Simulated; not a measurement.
# NbH, r2SCAN: a self-consistent calculation at fixed positions

Program: an electronic-structure code (development build), plane waves with its own PAW datasets. The cell is a known structure type with other elements put in, at an estimated volume. It was generated, and needn't be a real material.

## Input

Lengths are in Å, energies in eV and positions fractional. Keys for the starting density, mixing and convergence are left out.

```yaml
crystal:
  lattice:
    - [0.0, 2.261479, 2.261479]
    - [2.261479, 0.0, 2.261479]
    - [2.261479, 2.261479, 0.0]
  atoms:
    - { symbol: Nb, position: [0.0, 0.0, 0.0] }
    - { symbol: H, position: [0.5, 0.5, 0.5] }
kpoints:
  mp_grid: { grid: [7, 7, 7], shift: [0.0, 0.0, 0.0] }
magnetization:
  spin_polarized: false
scf:
  occupations: { method: fermi_dirac }
  lower_state_search: "off"
hamiltonian:
  pseudopotentials: { kind: paw }
  xc: r2scan
basis:
  ecutwfc: 500
```

## Result

- Free energy: -4579.6684 eV per cell, -2289.8342 eV per atom (its zero depends on the PAW datasets)
- Energy extrapolated to zero smearing: -4579.6481 eV per cell
- Valence electrons: 14
- k-points at the start of the run: 20
- Spin: not polarised

Electrons near each atom are the smooth valence density's integral over a sphere (radii in Å: Nb 1.40, H 0.66). The spheres may overlap, only waves up to 11 Å⁻¹ are summed, and the values aren't ionic charges.

| Atom | Electrons |
|---|---|
| Nb 1 | 11.15 |
| H 2 | 0.64 |

Long-wave Fourier components of the smooth valence density, as the integral over the cell of the density times exp(-iG·r), in electrons:

| h k l | d, Å | Re | Im |
|---|---|---|---|
| 0 0 1 | 2.611 | 5.10 | 0.00 |
| 0 1 0 | 2.611 | 5.10 | 0.00 |
| 1 0 0 | 2.611 | 5.10 | 0.00 |
| 1 1 1 | 2.611 | 5.10 | 0.00 |
| 0 1 1 | 2.261 | 4.98 | 0.00 |
| 1 0 1 | 2.261 | 4.98 | 0.00 |
| 1 1 0 | 2.261 | 4.98 | 0.00 |
| 0 1 -1 | 1.599 | 2.54 | 0.00 |
| 1 0 -1 | 1.599 | 2.54 | 0.00 |
| 1 1 2 | 1.599 | 2.54 | 0.00 |
| 1 -1 0 | 1.599 | 2.54 | 0.00 |
| 1 2 1 | 1.599 | 2.54 | 0.00 |
| 2 1 1 | 1.599 | 2.54 | 0.00 |
| 0 1 2 | 1.364 | 1.05 | 0.00 |

This state isn't known to be the ground state.
